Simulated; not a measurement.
# Pb4As2O6Cl4, a composed functional: a self-consistent calculation at fixed positions

Program: an electronic-structure code (development build), plane waves with its own PAW datasets. The cell is strained, with displaced atoms. It was generated, and needn't be a real material.

## Input

Lengths are in Å, energies in eV and positions fractional. Keys for the starting density, mixing and convergence are left out.

```yaml
crystal:
  lattice:
    - [6.369014, 0.081468, 0.025484]
    - [0.07022, 5.517678, 0.031871]
    - [-0.074251, 0.052181, 9.382033]
  atoms:
    - { symbol: Pb, position: [0.277615, 0.259639, 0.443196] }
    - { symbol: Pb, position: [0.720836, 0.724077, 0.557331] }
    - { symbol: Pb, position: [0.534532, 0.239325, 0.837114] }
    - { symbol: Pb, position: [0.46237, 0.757002, 0.17137] }
    - { symbol: As, position: [0.778931, 0.244078, 0.315982] }
    - { symbol: As, position: [0.2124, 0.735262, 0.684861] }
    - { symbol: O, position: [0.73428, 0.247922, 0.126612] }
    - { symbol: O, position: [0.25834, 0.74941, 0.876927] }
    - { symbol: O, position: [0.599238, 0.005259, 0.352452] }
    - { symbol: O, position: [0.396481, 0.519174, 0.647549] }
    - { symbol: O, position: [0.388993, 0.99929, 0.644433] }
    - { symbol: O, position: [0.592867, 0.487902, 0.356151] }
    - { symbol: Cl, position: [0.242395, 0.236273, 0.090267] }
    - { symbol: Cl, position: [0.779733, 0.751114, 0.902482] }
    - { symbol: Cl, position: [0.886735, 0.23926, 0.667319] }
    - { symbol: Cl, position: [0.118077, 0.749218, 0.332707] }
kpoints:
  mp_grid: { grid: [3, 3, 2], shift: [0.0, 0.5, 0.5] }
magnetization:
  spin_polarized: false
scf:
  occupations: { method: fermi_dirac, width: 0.0218 }
  lower_state_search: "off"
hamiltonian:
  pseudopotentials: { kind: paw }
  xc: { exchange: b88, correlation: lda }
basis:
  ecutwfc: 420
```

## Result

- Free energy: -65862.0903 eV per cell, -4116.3806 eV per atom (its zero depends on the PAW datasets)
- Energy extrapolated to zero smearing: -65862.0838 eV per cell
- Valence electrons: 150
- k-points at the start of the run: 9
- Spin: not polarised

Electrons near each atom are the smooth valence density's integral over a sphere (radii in Å: Pb 1.40, As 1.40, O 0.95, Cl 1.28). The spheres may overlap, only waves up to 11 Å⁻¹ are summed, and the values aren't ionic charges.

| Atom | Electrons |
|---|---|
| Pb 1 | 11.81 |
| Pb 2 | 11.80 |
| Pb 3 | 11.77 |
| Pb 4 | 11.82 |
| As 5 | 15.06 |
| As 6 | 15.14 |
| O 7 | 5.56 |
| O 8 | 5.53 |
| O 9 | 5.73 |
| O 10 | 5.82 |
| O 11 | 5.66 |
| O 12 | 5.73 |
| Cl 13 | 6.15 |
| Cl 14 | 6.13 |
| Cl 15 | 6.25 |
| Cl 16 | 6.26 |

Long-wave Fourier components of the smooth valence density, as its integral over the cell times exp(-iG·r), in electrons:

| h k l | d, Å | Re | Im |
|---|---|---|---|
| 0 0 1 | 9.382 | -24.0 | -0.09 |
| 1 0 0 | 6.367 | -29.9 | -0.99 |
| 0 1 0 | 5.516 | -0.90 | -0.04 |
| 1 0 -1 | 5.279 | -18.3 | -1.89 |
| 1 0 1 | 5.258 | 14.5 | 1.99 |
| 0 1 1 | 4.779 | -13.8 | -2.03 |
| 0 1 -1 | 4.732 | 20.3 | 1.34 |
| 0 0 2 | 4.691 | -18.2 | 0.74 |
| 1 1 0 | 4.223 | 15.8 | 1.77 |
| 1 -1 0 | 4.117 | -16.5 | -0.89 |
| 1 1 1 | 3.860 | -7.00 | 0.42 |
| 1 1 -1 | 3.842 | 17.0 | 1.70 |
| 1 -1 -1 | 3.786 | -18.7 | -1.42 |
| 1 0 -2 | 3.784 | 17.0 | 0.31 |

This state isn't known to be the ground state.
